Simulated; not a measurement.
# GeH4, PBE: a self-consistent calculation at fixed positions

Program: an electronic-structure code (development build), plane waves with its own PAW datasets. The system is an isolated atom, molecule or cluster in a periodic box.

## Input

Lengths are in Å, energies in eV and positions fractional. Keys for the starting density, mixing and convergence are left out.

```yaml
crystal:
  lattice:
    - [11.42346, 0.0, 0.0]
    - [0.0, 11.664802, 0.0]
    - [0.0, 0.0, 11.805398]
  atoms:
    - { symbol: Ge, position: [0.47150647, 0.525925637, 0.520216571] }
    - { symbol: H, position: [0.432829576, 0.552504045, 0.393497156] }
    - { symbol: H, position: [0.406653546, 0.601760036, 0.606502844] }
    - { symbol: H, position: [0.453882755, 0.398239964, 0.535264013] }
    - { symbol: H, position: [0.593346454, 0.557914001, 0.517154587] }
kpoints:
  mp_grid: { grid: [1, 1, 1], shift: [0.0, 0.0, 0.0] }
magnetization:
  spin_polarized: false
scf:
  occupations: { method: cold, width: 0.1173 }
  lower_state_search: "off"
hamiltonian:
  pseudopotentials: { kind: paw }
  xc: pbe
basis:
  ecutwfc: 420
```

## Result

- Free energy: -4357.7603 eV per cell, -871.5521 eV per atom (its zero depends on the PAW datasets)
- Energy extrapolated to zero smearing: -4357.7603 eV per cell
- Valence electrons: 18
- k-points at the start of the run: 1
- Spin: not polarised

Electrons near each atom are the smooth valence density's integral over a sphere (radii in Å: Ge 1.40, H 0.66). The spheres may overlap, only waves up to 11 Å⁻¹ are summed, and the values aren't ionic charges.

| Atom | Electrons |
|---|---|
| Ge 1 | 13.64 |
| H 2 | 0.66 |
| H 3 | 0.68 |
| H 4 | 0.70 |
| H 5 | 0.75 |

Long-wave Fourier components of the smooth valence density, as its integral over the cell times exp(-iG·r), in electrons:

| h k l | d, Å | Re | Im |
|---|---|---|---|
| 0 0 1 | 11.805 | -16.9 | 2.01 |
| 0 1 0 | 11.665 | -16.8 | 2.87 |
| 1 0 0 | 11.424 | -16.8 | -3.10 |
| 0 1 1 | 8.297 | 15.5 | -4.39 |
| 0 1 -1 | 8.297 | 16.1 | -0.80 |
| 1 0 1 | 8.209 | 16.2 | 0.93 |
| 1 0 -1 | 8.209 | 15.4 | 4.63 |
| 1 1 0 | 8.162 | 16.1 | 0.24 |
| 1 -1 0 | 8.162 | 15.2 | 5.42 |
| 1 1 1 | 6.713 | -15.2 | 1.57 |
| 1 1 -1 | 6.713 | -15.2 | -1.97 |
| 1 -1 1 | 6.713 | -15.0 | -3.34 |
| 1 -1 -1 | 6.713 | -13.9 | -6.48 |
| 0 0 2 | 5.903 | 14.1 | -3.68 |

This state isn't known to be the ground state.
